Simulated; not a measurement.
# CoS4Mo2, r2SCAN: a self-consistent calculation at fixed positions

Program: an electronic-structure code (development build), plane waves with its own PAW datasets. The cell matches entry 2106827 of the Crystallography Open Database, at 0.975 times its volume per atom.

## Input

Lengths are in Å, energies in eV and positions fractional. Keys for the starting density, mixing and convergence are left out.

```yaml
crystal:
  lattice:
    - [6.48936225, 1.62444734, 0.0]
    - [6.48936225, -1.62444734, 0.0]
    - [2.82636982, 0.0, -5.11784686]
  atoms:
    - { symbol: Co, position: [0.0, 0.0, 0.0] }
    - { symbol: S, position: [0.3622, 0.3622, 0.2984] }
    - { symbol: S, position: [0.6378, 0.6378, 0.7016] }
    - { symbol: S, position: [0.1045, 0.1045, 0.2321] }
    - { symbol: S, position: [0.8955, 0.8955, 0.7679] }
    - { symbol: Mo, position: [0.2569, 0.2569, 0.7957] }
    - { symbol: Mo, position: [0.7431, 0.7431, 0.2043] }
kpoints:
  mp_grid: { grid: [6, 6, 4], shift: [0.5, 0.5, 0.5] }
magnetization:
  spin_polarized: true
scf:
  occupations: { method: fermi_dirac }
hamiltonian:
  pseudopotentials: { kind: paw }
  xc: r2scan
basis:
  ecutwfc: 500
```

## Result

- Free energy: -18695.1765 eV per cell, -2670.7395 eV per atom (its zero depends on the PAW datasets)
- Energy extrapolated to zero smearing: -18695.1334 eV per cell
- Valence electrons: 69
- k-points at the start of the run: 42
- Spin: collinear
- Total spin moment of the cell: about 1.8 μB

Electrons near each atom are the smooth valence density's integral over a sphere (radii in Å: Co 1.39, S 1.32, Mo 1.40). The spheres may overlap, only waves up to 11 Å⁻¹ are summed, and the values aren't ionic charges. The spin moments are the program's own, from other spheres that don't overlap.

| Atom | Electrons | Spin moment, μB |
|---|---|---|
| Co 1 | 16.73 | 1.80 |
| S 2 | 5.59 | 0.03 |
| S 3 | 5.59 | 0.03 |
| S 4 | 5.67 | 0.02 |
| S 5 | 5.67 | 0.02 |
| Mo 6 | 12.94 | -0.03 |
| Mo 7 | 12.94 | -0.03 |

Long-wave Fourier components of the smooth valence density, as its integral over the cell times exp(-iG·r), in electrons:

| h k l | d, Å | Re | Im |
|---|---|---|---|
| 1 1 0 | 5.681 | -6.77 | 0.00 |
| 1 1 1 | 5.277 | 7.45 | 0.00 |
| 0 0 1 | 5.118 | 19.8 | 0.00 |
| 2 2 1 | 3.234 | 16.9 | 0.00 |
| 1 1 -1 | 3.125 | 10.0 | 0.00 |
| 0 1 0 | 3.124 | 12.9 | 0.00 |
| 1 0 0 | 3.124 | 12.9 | 0.00 |
| 1 1 2 | 2.921 | 19.6 | 0.00 |
| 2 2 0 | 2.840 | 17.9 | 0.00 |
| 0 1 1 | 2.839 | 21.0 | 0.00 |
| 1 0 1 | 2.839 | 21.0 | 0.00 |
| 2 2 2 | 2.639 | 9.04 | 0.00 |
| 0 0 2 | 2.559 | -5.87 | 0.00 |
| 1 2 1 | 2.559 | -6.62 | 0.00 |

This state isn't known to be the ground state.
